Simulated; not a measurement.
# TbSc3B2, PBE: a self-consistent calculation at fixed positions

Program: an electronic-structure code (development build), plane waves with its own PAW datasets. The cell is a known structure type with other elements put in, then strained and with its atoms displaced. It was generated, and needn't be a real material.

## Input

Lengths are in Å, energies in eV and positions fractional. Keys for the starting density, mixing and convergence are left out.

```yaml
crystal:
  lattice:
    - [5.830461, -0.020972, 0.012936]
    - [-2.933392, 5.078372, -0.007973]
    - [0.007086, -0.000952, 3.167138]
  atoms:
    - { symbol: Tb, position: [0.986658, 0.983071, 0.014408] }
    - { symbol: Sc, position: [0.476318, 0.987957, 0.521637] }
    - { symbol: Sc, position: [0.494384, 0.501167, 0.485813] }
    - { symbol: Sc, position: [0.994781, 0.468032, 0.427891] }
    - { symbol: B, position: [0.357539, 0.705708, 0.993135] }
    - { symbol: B, position: [0.665797, 0.362829, 0.017502] }
kpoints:
  mp_grid: { grid: [4, 4, 6], shift: [0.5, 0.5, 0.0] }
magnetization:
  spin_polarized: false
scf:
  occupations: { method: fermi_dirac }
  lower_state_search: "off"
hamiltonian:
  pseudopotentials: { kind: paw }
  xc: pbe
basis:
  ecutwfc: 420
```

## Result

- Free energy: -16656.7828 eV per cell, -2776.1305 eV per atom (its zero depends on the PAW datasets)
- Energy extrapolated to zero smearing: -16656.3705 eV per cell
- Valence electrons: 58
- k-points at the start of the run: 48
- Spin: not polarised

Electrons near each atom are the smooth valence density's integral over a sphere (radii in Å: Tb 1.40, Sc 1.40, B 1.15). The spheres may overlap, only waves up to 11 Å⁻¹ are summed, and the values aren't ionic charges.

| Atom | Electrons |
|---|---|
| Tb 1 | 17.01 |
| Sc 2 | 10.11 |
| Sc 3 | 10.07 |
| Sc 4 | 9.99 |
| B 5 | 2.99 |
| B 6 | 2.92 |

Long-wave Fourier components of the smooth valence density, as its integral over the cell times exp(-iG·r), in electrons:

| h k l | d, Å | Re | Im |
|---|---|---|---|
| 1 -1 0 | 5.070 | 4.65 | 0.55 |
| 0 1 0 | 5.068 | 4.54 | 1.13 |
| 1 0 0 | 5.038 | 3.98 | 0.17 |
| 0 0 1 | 3.167 | -3.93 | -3.82 |
| 1 -2 0 | 2.932 | 7.50 | -2.93 |
| 2 -1 0 | 2.915 | 8.04 | 2.60 |
| 1 1 0 | 2.914 | 8.13 | -1.32 |
| 1 -1 1 | 2.691 | 14.9 | -0.81 |
| 0 1 -1 | 2.687 | 15.2 | -0.95 |
| 1 0 1 | 2.686 | 15.9 | -1.81 |
| 0 1 1 | 2.685 | 14.0 | 4.86 |
| 1 -1 -1 | 2.681 | 14.3 | -1.36 |
| 1 0 -1 | 2.677 | 14.9 | 5.51 |
| 2 -2 0 | 2.535 | 24.8 | -1.37 |

This state isn't known to be the ground state.
